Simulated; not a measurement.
# Sb3CuHf2, HSE06: a self-consistent calculation at fixed positions

Program: an electronic-structure code (development build), plane waves with its own PAW datasets. The cell is strained, with displaced atoms. It was generated, and needn't be a real material.

## Input

Lengths are in Å, energies in eV and positions fractional. Keys for the starting density, mixing and convergence are left out.

```yaml
crystal:
  lattice:
    - [4.029454, 0.039419, 0.058712]
    - [0.039419, 4.014203, 0.028602]
    - [0.128674, 0.062685, 8.450277]
  atoms:
    - { symbol: Sb, position: [0.514224, 0.498147, 0.981016], spin: 0.0 }
    - { symbol: Cu, position: [0.997419, 0.962998, 0.983944], spin: 1.0 }
    - { symbol: Hf, position: [0.961149, 0.449296, 0.750559], spin: 0.0 }
    - { symbol: Hf, position: [0.450408, 0.016336, 0.275479], spin: 0.0 }
    - { symbol: Sb, position: [0.012368, 0.513881, 0.386165], spin: 0.0 }
    - { symbol: Sb, position: [0.481332, 0.007558, 0.606739], spin: 0.0 }
kpoints:
  mp_grid: { grid: [3, 3, 1], shift: [0, 0, 0] }
magnetization:
  spin_polarized: true
scf:
  occupations: { method: fermi_dirac }
hamiltonian:
  pseudopotentials: { kind: paw }
  xc: hse06
basis:
  ecutwfc: 420
```

## Result

The hybrid ran on the mesh above. Its free energy and density were then corrected to a 5×5×2 mesh, by adding the change that a PBE run showed between the two meshes.

- Free energy: -57535.1162 eV per cell, -9589.1860 eV per atom (its zero depends on the PAW datasets)
- Valence electrons: 116
- k-points at the start of the run: 5
- Spin: collinear
- Total spin moment of the cell: about 0.2 μB

Electrons near each atom are the smooth valence density's integral over a sphere (radii in Å: Sb 1.40, Cu 1.40, Hf 1.40). The spheres may overlap, only waves up to 11 Å⁻¹ are summed, and the values aren't ionic charges. The spin moments are the program's own, from other spheres that don't overlap.

| Atom | Electrons | Spin moment, μB |
|---|---|---|
| Sb 1 | 13.28 | 0.03 |
| Cu 2 | 18.47 | 0.03 |
| Hf 3 | 23.92 | 0.02 |
| Hf 4 | 23.84 | 0.03 |
| Sb 5 | 13.25 | 0.00 |
| Sb 6 | 13.23 | 0.00 |

Long-wave Fourier components of the smooth valence density, as its integral over the cell times exp(-iG·r), in electrons:

| h k l | d, Å | Re | Im |
|---|---|---|---|
| 0 0 1 | 8.447 | 6.80 | 3.36 |
| 0 0 2 | 4.223 | -9.25 | 12.9 |
| 1 0 0 | 4.027 | 5.81 | -2.20 |
| 0 1 0 | 4.013 | 5.75 | -4.40 |
| 1 0 1 | 3.678 | -1.72 | 28.1 |
| 0 1 1 | 3.645 | 6.19 | -20.5 |
| 0 1 -1 | 3.605 | -3.05 | 27.3 |
| 1 0 -1 | 3.594 | 19.3 | -20.4 |
| 1 0 2 | 2.959 | 4.87 | 14.5 |
| 0 1 2 | 2.930 | 4.99 | -0.85 |
| 0 1 -2 | 2.889 | 7.45 | 21.0 |
| 1 0 -2 | 2.873 | 2.83 | -11.2 |
| 1 1 0 | 2.871 | -25.2 | -8.84 |
| 1 -1 0 | 2.816 | -26.1 | -10.8 |

This state isn't known to be the ground state.
